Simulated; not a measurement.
# RhLa2V8, r2SCAN: a self-consistent calculation at fixed positions

Program: an electronic-structure code (development build), plane waves with its own PAW datasets. The cell is a known structure type with other elements put in, at an estimated volume. It was generated, and needn't be a real material.

## Input

Lengths are in Å, energies in eV and positions fractional. Keys for the starting density, mixing and convergence are left out.

```yaml
crystal:
  lattice:
    - [4.121418, 0.0, 0.0]
    - [0.0, 4.121418, 0.0]
    - [0.0, 0.0, 10.782597]
  atoms:
    - { symbol: Rh, position: [0.0, 0.0, 0.5] }
    - { symbol: La, position: [0.0, 0.0, 0.80526] }
    - { symbol: La, position: [0.0, 0.0, 0.19474] }
    - { symbol: V, position: [0.5, 0.0, 0.0] }
    - { symbol: V, position: [0.0, 0.5, 0.0] }
    - { symbol: V, position: [0.0, 0.5, 0.61836] }
    - { symbol: V, position: [0.5, 0.0, 0.61836] }
    - { symbol: V, position: [0.0, 0.5, 0.38164] }
    - { symbol: V, position: [0.5, 0.0, 0.38164] }
    - { symbol: V, position: [0.5, 0.5, 0.80366] }
    - { symbol: V, position: [0.5, 0.5, 0.19634] }
kpoints:
  mp_grid: { grid: [5, 5, 2], shift: [0.0, 0.0, 0.0] }
magnetization:
  spin_polarized: false
scf:
  occupations: { method: gaussian, width: 0.0712 }
  lower_state_search: "off"
hamiltonian:
  pseudopotentials: { kind: paw }
  xc: r2scan
basis:
  ecutwfc: 500
```

## Result

- Free energy: -42272.8248 eV per cell, -3842.9841 eV per atom (its zero depends on the PAW datasets)
- Energy extrapolated to zero smearing: -42272.8095 eV per cell
- Valence electrons: 143
- k-points at the start of the run: 12
- Spin: not polarised

Electrons near each atom are the smooth valence density's integral over a sphere (radii in Å: Rh 1.40, La 1.40, V 1.40). The spheres may overlap, only waves up to 11 Å⁻¹ are summed, and the values aren't ionic charges.

| Atom | Electrons |
|---|---|
| Rh 1 | 17.05 |
| La 2 | 8.71 |
| La 3 | 8.71 |
| V 4 | 12.09 |
| V 5 | 12.09 |
| V 6 | 12.42 |
| V 7 | 12.42 |
| V 8 | 12.42 |
| V 9 | 12.42 |
| V 10 | 12.15 |
| V 11 | 12.15 |

Long-wave Fourier components of the smooth valence density, as its integral over the cell times exp(-iG·r), in electrons:

| h k l | d, Å | Re | Im |
|---|---|---|---|
| 0 0 1 | 10.783 | -13.0 | 0.00 |
| 0 0 2 | 5.391 | 11.1 | 0.00 |
| 0 1 0 | 4.121 | 5.51 | 0.00 |
| 1 0 0 | 4.121 | 5.51 | 0.00 |
| 0 1 1 | 3.850 | -15.2 | 0.00 |
| 0 1 -1 | 3.850 | -15.2 | 0.00 |
| 1 0 1 | 3.850 | -15.2 | 0.00 |
| 1 0 -1 | 3.850 | -15.2 | 0.00 |
| 0 0 3 | 3.594 | 4.55 | 0.00 |
| 0 1 2 | 3.274 | 18.1 | 0.00 |
| 0 1 -2 | 3.274 | 18.1 | 0.00 |
| 1 0 2 | 3.274 | 18.1 | 0.00 |
| 1 0 -2 | 3.274 | 18.1 | 0.00 |
| 1 1 0 | 2.914 | -14.5 | 0.00 |

This state isn't known to be the ground state.
